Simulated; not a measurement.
# Cu2Te2, PBE +U: a self-consistent calculation at fixed positions

Program: an electronic-structure code (development build), plane waves with its own PAW datasets. The cell is a known structure type with other elements put in, at an estimated volume. It was generated, and needn't be a real material.

## Input

Lengths are in Å, energies in eV and positions fractional. Keys for the starting density, mixing and convergence are left out.

```yaml
crystal:
  lattice:
    - [5.71988299, 2.8599415, 2.8599415]
    - [2.8599415, 5.71988299, 2.8599415]
    - [2.8599415, 2.8599415, 5.71988299]
  atoms:
    - { symbol: Cu, position: [0.0, 0.0, 0.0], spin: 1.0 }
    - { symbol: Cu, position: [0.5, 0.5, 0.5], spin: 1.0 }
    - { symbol: Te, position: [0.25, 0.25, 0.25] }
    - { symbol: Te, position: [0.75, 0.75, 0.75] }
kpoints:
  mp_grid: { grid: [5, 5, 5], shift: [0.0, 0.0, 0.0] }
magnetization:
  spin_polarized: true
scf:
  occupations: { method: fermi_dirac, width: 0.0311 }
hamiltonian:
  pseudopotentials: { kind: paw }
  xc: pbe
  hubbard:
    projectors: all-electron-ortho-atomic
    sites: [{ species: Cu, l: d, u_eff: 1.6 }]
basis:
  ecutwfc: 420
```

## Result

- Free energy: -27209.5770 eV per cell, -6802.3943 eV per atom (its zero depends on the PAW datasets)
- Energy extrapolated to zero smearing: -27209.5741 eV per cell
- Valence electrons: 70
- k-points at the start of the run: 19
- Spin: collinear, with every site's spin moment under 0.01 μB

Electrons near each atom are the smooth valence density's integral over a sphere (radii in Å: Cu 1.40, Te 1.40). The spheres may overlap, only waves up to 11 Å⁻¹ are summed, and the values aren't ionic charges.

| Atom | Electrons |
|---|---|
| Cu 1 | 18.28 |
| Cu 2 | 18.28 |
| Te 3 | 13.92 |
| Te 4 | 13.92 |

Long-wave Fourier components of the smooth valence density, as the integral over the cell of the density times exp(-iG·r), in electrons:

| h k l | d, Å | Re | Im |
|---|---|---|---|
| 2 2 2 | 3.302 | 10.1 | 0.00 |
| 0 1 1 | 3.302 | 10.1 | 0.00 |
| 1 0 1 | 3.302 | 10.1 | 0.00 |
| 1 1 0 | 3.302 | 10.1 | 0.00 |
| 1 1 2 | 2.860 | 46.3 | 0.00 |
| 1 2 1 | 2.860 | 46.3 | 0.00 |
| 2 1 1 | 2.860 | 46.3 | 0.00 |
| 2 3 3 | 2.022 | 35.1 | 0.00 |
| 3 2 3 | 2.022 | 35.1 | 0.00 |
| 3 3 2 | 2.022 | 35.1 | 0.00 |
| 1 0 -1 | 2.022 | 35.2 | 0.00 |
| 1 -1 0 | 2.022 | 35.2 | 0.00 |
| 0 1 -1 | 2.022 | 35.2 | 0.00 |
| 3 4 3 | 1.725 | 10.4 | 0.00 |

This state isn't known to be the ground state.
